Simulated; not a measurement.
# Ni2O4H2, PBE with spin-orbit coupling: a self-consistent calculation at fixed positions

Program: an electronic-structure code (development build), plane waves with its own PAW datasets. The cell is a known structure type with other elements put in, at an estimated volume. It was generated, and needn't be a real material.

## Input

Lengths are in Å, energies in eV and positions fractional. Keys for the starting density, mixing and convergence are left out.

```yaml
crystal:
  lattice:
    - [4.61671056, 0.0, 0.0]
    - [0.0, 4.13601537, 0.0]
    - [0.0, 0.0, 2.77376837]
  atoms:
    - { symbol: Ni, position: [0.0, 0.27452, 0.0], spin: 2, spin_axis: [0.0, 0.0, 1.0] }
    - { symbol: Ni, position: [0.5, 0.72548, 0.5], spin: 2, spin_axis: [0.0, 0.0, 1.0] }
    - { symbol: O, position: [0.342, 0.4985, 0.0] }
    - { symbol: O, position: [0.842, 0.5015, 0.5] }
    - { symbol: O, position: [0.64559, 0.99916, 0.0] }
    - { symbol: O, position: [0.14559, 0.00084, 0.5] }
    - { symbol: H, position: [0.527874, 0.18762, 0.0] }
    - { symbol: H, position: [0.027874, 0.81238, 0.5] }
kpoints:
  mp_grid: { grid: [4, 4, 6], shift: [0.0, 0.5, 0.0] }
magnetization:
  noncollinear: true
  spin_orbit: true
scf:
  occupations: { method: fermi_dirac }
hamiltonian:
  pseudopotentials: { kind: paw_fr }
  xc: pbe
basis:
  ecutwfc: 420
```

## Result

- Free energy: -13977.5588 eV per cell, -1747.1949 eV per atom (its zero depends on the PAW datasets)
- Energy extrapolated to zero smearing: -13977.5061 eV per cell
- Valence electrons: 62
- k-points at the start of the run: 48
- Spin: spinor wavefunctions
- Total spin moment of the cell: about (0.0, 0.0, 0.9) μB

Electrons near each atom are the smooth valence density's integral over a sphere (radii in Å: Ni 1.38, O 0.95, H 0.66). The spheres may overlap, only waves up to 11 Å⁻¹ are summed, and the values aren't ionic charges. The spin moments are the program's own, under a smooth weight round each atom that overlaps its neighbours', so an atom can show some of a neighbour's spin and they needn't add up to the total.

| Atom | Electrons | Spin moment (x, y, z), μB |
|---|---|---|
| Ni 1 | 19.17 | 0.00, 0.00, 0.35 |
| Ni 2 | 19.17 | 0.00, 0.00, 0.35 |
| O 3 | 5.79 | 0.00, 0.00, 0.10 |
| O 4 | 5.79 | 0.00, 0.00, 0.10 |
| O 5 | 5.94 | 0.00, 0.00, 0.09 |
| O 6 | 5.94 | 0.00, 0.00, 0.09 |
| H 7 | 1.15 | 0.00, 0.00, 0.04 |
| H 8 | 1.15 | 0.00, 0.00, 0.04 |

Long-wave Fourier components of the smooth valence density, as the integral over the cell of the density times exp(-iG·r), in electrons:

| h k l | d, Å | Re | Im |
|---|---|---|---|
| 0 1 0 | 4.136 | -4.13 | 0.00 |
| 1 1 0 | 3.081 | 0.10 | -25.9 |
| 1 -1 0 | 3.081 | -0.10 | 25.9 |
| 1 0 1 | 2.378 | 14.3 | -0.20 |
| 1 0 -1 | 2.378 | 14.3 | -0.20 |
| 2 0 0 | 2.308 | 19.3 | -0.68 |
| 0 1 1 | 2.304 | 0.00 | -23.8 |
| 0 1 -1 | 2.304 | 0.00 | -23.8 |
| 0 2 0 | 2.068 | -8.26 | 0.00 |
| 1 1 1 | 2.061 | -3.99 | 10.3 |
| 1 1 -1 | 2.061 | -3.99 | 10.3 |
| 1 -1 1 | 2.061 | -3.99 | 10.3 |
| 1 -1 -1 | 2.061 | -3.99 | 10.3 |
| 2 1 0 | 2.016 | -2.12 | -11.6 |

This state isn't known to be the ground state.
